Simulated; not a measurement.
# DyBr6LiCs2, PBE: a self-consistent calculation at fixed positions

Program: an electronic-structure code (development build), plane waves with its own PAW datasets. The cell is a known structure type with other elements put in, then strained and with its atoms displaced. It was generated, and needn't be a real material.

## Input

Lengths are in Å, energies in eV and positions fractional. Keys for the starting density, mixing and convergence are left out.

```yaml
crystal:
  lattice:
    - [0.126277, 5.394218, 5.316977]
    - [5.569947, -0.000872, 5.444126]
    - [5.692623, 5.644042, -0.123547]
  atoms:
    - { symbol: Dy, position: [0.005777, 0.000952, 0.002587] }
    - { symbol: Br, position: [0.746879, 0.218974, 0.299991] }
    - { symbol: Br, position: [0.260169, 0.768159, 0.26206] }
    - { symbol: Br, position: [0.278646, 0.720103, 0.777782] }
    - { symbol: Br, position: [0.704742, 0.258083, 0.782532] }
    - { symbol: Br, position: [0.231794, 0.270117, 0.740329] }
    - { symbol: Br, position: [0.752096, 0.732663, 0.235435] }
    - { symbol: Li, position: [0.499538, 0.478681, 0.504688] }
    - { symbol: Cs, position: [0.260195, 0.233117, 0.251565] }
    - { symbol: Cs, position: [0.74583, 0.747996, 0.743082] }
kpoints:
  mp_grid: { grid: [3, 3, 3], shift: [0.0, 0.0, 0.5] }
magnetization:
  spin_polarized: false
scf:
  occupations: { method: fermi_dirac }
  lower_state_search: "off"
hamiltonian:
  pseudopotentials: { kind: paw }
  xc: pbe
basis:
  ecutwfc: 420
```

## Result

- Free energy: -38864.3959 eV per cell, -3886.4396 eV per atom (its zero depends on the PAW datasets)
- Energy extrapolated to zero smearing: -38863.9600 eV per cell
- Valence electrons: 83
- k-points at the start of the run: 14
- Spin: not polarised

Electrons near each atom are the smooth valence density's integral over a sphere (radii in Å: Dy 1.40, Br 1.40, Li 1.40, Cs 1.40). The spheres may overlap, only waves up to 11 Å⁻¹ are summed, and the values aren't ionic charges.

| Atom | Electrons |
|---|---|
| Dy 1 | 17.78 |
| Br 2 | 6.11 |
| Br 3 | 6.10 |
| Br 4 | 6.10 |
| Br 5 | 6.10 |
| Br 6 | 6.13 |
| Br 7 | 6.09 |
| Li 8 | 2.59 |
| Cs 9 | 6.69 |
| Cs 10 | 6.69 |

Long-wave Fourier components of the smooth valence density, as its integral over the cell times exp(-iG·r), in electrons:

| h k l | d, Å | Re | Im |
|---|---|---|---|
| 0 0 1 | 6.551 | 14.8 | -0.14 |
| 0 1 0 | 6.364 | 14.7 | -0.39 |
| 1 1 1 | 6.356 | 13.2 | -1.21 |
| 1 0 0 | 6.167 | 11.9 | -0.68 |
| 0 1 1 | 5.564 | 17.3 | -2.17 |
| 1 0 1 | 5.511 | 17.0 | -2.71 |
| 1 1 0 | 5.438 | 17.3 | 0.16 |
| 1 1 2 | 4.006 | 18.2 | 6.80 |
| 0 1 -1 | 3.962 | 16.7 | 4.71 |
| 1 2 1 | 3.893 | 17.0 | -2.37 |
| 1 0 -1 | 3.885 | 17.0 | 0.29 |
| 1 -1 0 | 3.830 | 17.4 | -0.30 |
| 2 1 1 | 3.785 | 17.2 | -3.88 |
| 1 0 2 | 3.407 | 12.3 | -0.76 |

This state isn't known to be the ground state.
